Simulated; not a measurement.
# CdTiO3, PBE: a self-consistent calculation at fixed positions

Program: an electronic-structure code (development build), plane waves with its own PAW datasets. The cell matches entry 1010902 of the Crystallography Open Database, at 1.043 times its volume per atom.

## Input

Lengths are in Å, energies in eV and positions fractional. Keys for the starting density, mixing and convergence are left out.

```yaml
crystal:
  lattice:
    - [3.803065, 0.0, 0.0]
    - [0.0, 3.803065, 0.0]
    - [0.0, 0.0, 3.803065]
  atoms:
    - { symbol: Cd, position: [0.0, 0.0, 0.0] }
    - { symbol: Ti, position: [0.5, 0.5, 0.5] }
    - { symbol: O, position: [0.0, 0.0, 0.5] }
    - { symbol: O, position: [0.5, 0.0, 0.0] }
    - { symbol: O, position: [0.0, 0.5, 0.0] }
kpoints:
  mp_grid: { grid: [5, 5, 5], shift: [0.5, 0.5, 0.5] }
magnetization:
  spin_polarized: false
scf:
  occupations: { method: fermi_dirac }
  lower_state_search: "off"
hamiltonian:
  pseudopotentials: { kind: paw }
  xc: pbe
basis:
  ecutwfc: 420
```

## Result

- Free energy: -12448.9395 eV per cell, -2489.7879 eV per atom (its zero depends on the PAW datasets)
- Energy extrapolated to zero smearing: -12448.8119 eV per cell
- Valence electrons: 50
- k-points at the start of the run: 10
- Spin: not polarised

Electrons near each atom are the smooth valence density's integral over a sphere (radii in Å: Cd 1.40, Ti 1.40, O 0.95). The spheres may overlap, only waves up to 11 Å⁻¹ are summed, and the values aren't ionic charges.

| Atom | Electrons |
|---|---|
| Cd 1 | 20.62 |
| Ti 2 | 10.22 |
| O 3 | 5.74 |
| O 4 | 5.74 |
| O 5 | 5.74 |

Long-wave Fourier components of the smooth valence density, as the integral over the cell of the density times exp(-iG·r), in electrons:

| h k l | d, Å | Re | Im |
|---|---|---|---|
| 0 0 1 | 3.803 | 11.9 | 0.00 |
| 0 1 0 | 3.803 | 11.9 | 0.00 |
| 1 0 0 | 3.803 | 11.9 | 0.00 |
| 0 1 1 | 2.689 | 14.8 | 0.00 |
| 0 1 -1 | 2.689 | 14.8 | 0.00 |
| 1 0 1 | 2.689 | 14.8 | 0.00 |
| 1 0 -1 | 2.689 | 14.8 | 0.00 |
| 1 1 0 | 2.689 | 14.8 | 0.00 |
| 1 -1 0 | 2.689 | 14.8 | 0.00 |
| 1 1 1 | 2.196 | -5.32 | 0.00 |
| 1 1 -1 | 2.196 | -5.32 | 0.00 |
| 1 -1 1 | 2.196 | -5.32 | 0.00 |
| 1 -1 -1 | 2.196 | -5.32 | 0.00 |
| 0 0 2 | 1.901 | 21.7 | 0.00 |

This state isn't known to be the ground state.
